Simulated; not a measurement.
# Cs3Se2O8H, a composed functional: a self-consistent calculation at fixed positions

Program: an electronic-structure code (development build), plane waves with its own PAW datasets. The cell is strained, with displaced atoms. It was generated, and needn't be a real material.

## Input

Lengths are in Å, energies in eV and positions fractional. Keys for the starting density, mixing and convergence are left out.

```yaml
crystal:
  lattice:
    - [5.353882, 3.272262, 0.066821]
    - [5.283239, -3.151692, -0.07952]
    - [3.147796, -0.143362, -7.750999]
  atoms:
    - { symbol: Cs, position: [0.006687, 0.987298, 0.005315] }
    - { symbol: Cs, position: [0.194114, 0.209691, 0.393087] }
    - { symbol: Cs, position: [0.807571, 0.792726, 0.605168] }
    - { symbol: Se, position: [0.418662, 0.44356, 0.763523] }
    - { symbol: Se, position: [0.577174, 0.572565, 0.228433] }
    - { symbol: O, position: [0.700386, 0.285709, 0.299577] }
    - { symbol: O, position: [0.720829, 0.295237, 0.688023] }
    - { symbol: O, position: [0.299859, 0.738557, 0.690713] }
    - { symbol: O, position: [0.275932, 0.703902, 0.309859] }
    - { symbol: O, position: [0.390477, 0.396033, 0.977727] }
    - { symbol: O, position: [0.605232, 0.619713, 0.02064] }
    - { symbol: O, position: [0.278937, 0.291705, 0.742264] }
    - { symbol: O, position: [0.721741, 0.706276, 0.263164] }
    - { symbol: H, position: [0.485093, 0.508971, 0.999306] }
kpoints:
  mp_grid: { grid: [4, 4, 3], shift: [0.5, 0.0, 0.0] }
magnetization:
  spin_polarized: false
scf:
  occupations: { method: fermi_dirac, width: 0.0138 }
  lower_state_search: "off"
hamiltonian:
  pseudopotentials: { kind: paw }
  xc: { exchange: { rpbe: 0.69, rpw86: 0.31 }, correlation: vwn5 }
basis:
  ecutwfc: 420
```

## Result

- Free energy: -32959.1274 eV per cell, -2354.2234 eV per atom (its zero depends on the PAW datasets)
- Energy extrapolated to zero smearing: -32959.1274 eV per cell
- Valence electrons: 108
- k-points at the start of the run: 24
- Spin: not polarised

Electrons near each atom are the smooth valence density's integral over a sphere (radii in Å: Cs 1.40, Se 1.40, O 0.95, H 0.66). The spheres may overlap, only waves up to 11 Å⁻¹ are summed, and the values aren't ionic charges.

| Atom | Electrons |
|---|---|
| Cs 1 | 6.73 |
| Cs 2 | 6.72 |
| Cs 3 | 6.72 |
| Se 4 | 18.35 |
| Se 5 | 18.85 |
| O 6 | 5.99 |
| O 7 | 5.74 |
| O 8 | 5.90 |
| O 9 | 5.76 |
| O 10 | 5.89 |
| O 11 | 5.91 |
| O 12 | 5.82 |
| O 13 | 5.86 |
| H 14 | 0.79 |

Long-wave Fourier components of the smooth valence density, as its integral over the cell times exp(-iG·r), in electrons:

| h k l | d, Å | Re | Im |
|---|---|---|---|
| 0 0 1 | 7.741 | 2.30 | -0.34 |
| 1 0 0 | 5.472 | -30.2 | -0.75 |
| 0 1 0 | 5.285 | -32.4 | 2.27 |
| 1 1 1 | 5.123 | -17.4 | 0.30 |
| 0 1 1 | 4.956 | 8.37 | 0.91 |
| 1 1 0 | 4.923 | 27.3 | -1.08 |
| 1 0 1 | 4.879 | 10.2 | -0.28 |
| 1 0 -1 | 4.147 | -24.1 | 0.11 |
| 0 1 -1 | 3.945 | -20.7 | 0.62 |
| 0 0 2 | 3.871 | -31.8 | -1.55 |
| 1 1 2 | 3.826 | -18.1 | -0.69 |
| 1 1 -1 | 3.585 | 30.9 | -0.60 |
| 0 1 2 | 3.558 | 32.8 | 0.12 |
| 1 0 2 | 3.450 | 31.8 | 0.75 |

This state isn't known to be the ground state.
